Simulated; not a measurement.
# Ba4Si4N8, r2SCAN: a self-consistent calculation at fixed positions

Program: an electronic-structure code (development build), plane waves with its own PAW datasets. The cell is disordered. It was generated, and needn't be a real material.

## Input

Lengths are in Å, energies in eV and positions fractional. Keys for the starting density, mixing and convergence are left out.

```yaml
crystal:
  lattice:
    - [5.33227, 0.645745, -0.097656]
    - [-0.151423, 6.545841, 0.498248]
    - [-0.186597, -0.756064, 6.95974]
  atoms:
    - { symbol: Ba, position: [0.73557, 0.895541, 0.388433] }
    - { symbol: Ba, position: [0.196129, 0.044652, 0.112676] }
    - { symbol: Ba, position: [0.650078, 0.325393, 0.95011] }
    - { symbol: Ba, position: [0.422797, 0.454826, 0.397378] }
    - { symbol: Si, position: [0.111495, 0.297136, 0.6642] }
    - { symbol: Si, position: [0.801877, 0.801296, 0.986468] }
    - { symbol: Si, position: [0.102866, 0.521488, 0.953541] }
    - { symbol: Si, position: [0.66505, 0.662036, 0.710176] }
    - { symbol: "N", position: [0.99459, 0.412087, 0.210919] }
    - { symbol: "N", position: [0.115174, 0.927798, 0.644417] }
    - { symbol: "N", position: [0.029284, 0.694222, 0.720169] }
    - { symbol: "N", position: [0.763247, 0.229554, 0.598509] }
    - { symbol: "N", position: [0.459653, 0.891107, 0.832417] }
    - { symbol: "N", position: [0.330322, 0.569712, 0.749095] }
    - { symbol: "N", position: [0.503024, 0.081685, 0.672156] }
    - { symbol: "N", position: [0.080423, 0.681542, 0.19869] }
kpoints:
  mp_grid: { grid: [4, 3, 3], shift: [0.0, 0.5, 0.5] }
magnetization:
  spin_polarized: false
scf:
  occupations: { method: gaussian, width: 0.2073 }
  lower_state_search: "off"
hamiltonian:
  pseudopotentials: { kind: paw }
  xc: r2scan
basis:
  ecutwfc: 500
```

## Result

- Free energy: -29476.6232 eV per cell, -1842.2890 eV per atom (its zero depends on the PAW datasets)
- Energy extrapolated to zero smearing: -29476.5496 eV per cell
- Valence electrons: 96
- k-points at the start of the run: 19
- Spin: not polarised

Electrons near each atom are the smooth valence density's integral over a sphere (radii in Å: Ba 1.40, Si 1.40, N 1.02). The spheres may overlap, only waves up to 11 Å⁻¹ are summed, and the values aren't ionic charges.

| Atom | Electrons |
|---|---|
| Ba 1 | 7.59 |
| Ba 2 | 7.53 |
| Ba 3 | 7.66 |
| Ba 4 | 7.58 |
| Si 5 | 3.35 |
| Si 6 | 3.80 |
| Si 7 | 4.15 |
| Si 8 | 4.14 |
| N 9 | 4.67 |
| N 10 | 4.48 |
| N 11 | 4.82 |
| N 12 | 4.69 |
| N 13 | 4.72 |
| N 14 | 4.88 |
| N 15 | 4.59 |
| N 16 | 4.77 |

Long-wave Fourier components of the smooth valence density, as the integral over the cell of the density times exp(-iG·r), in electrons:

| h k l | d, Å | Re | Im |
|---|---|---|---|
| 0 0 1 | 6.989 | -0.03 | 9.26 |
| 0 1 0 | 6.534 | -1.31 | 2.61 |
| 1 0 0 | 5.340 | 0.78 | -1.75 |
| 0 1 -1 | 4.837 | -0.15 | -3.02 |
| 0 1 1 | 4.712 | -3.95 | 2.57 |
| 1 0 -1 | 4.360 | 3.83 | 4.81 |
| 1 1 0 | 4.339 | 1.91 | 9.12 |
| 1 0 1 | 4.135 | 3.39 | -11.6 |
| 1 -1 0 | 3.957 | -6.44 | -3.60 |
| 1 1 -1 | 3.793 | -3.08 | -12.0 |
| 1 1 1 | 3.588 | -2.81 | -2.44 |
| 0 0 2 | 3.495 | -9.72 | -6.57 |
| 1 -1 -1 | 3.480 | -7.09 | 0.33 |
| 1 -1 1 | 3.407 | -2.73 | -13.0 |

This state isn't known to be the ground state.
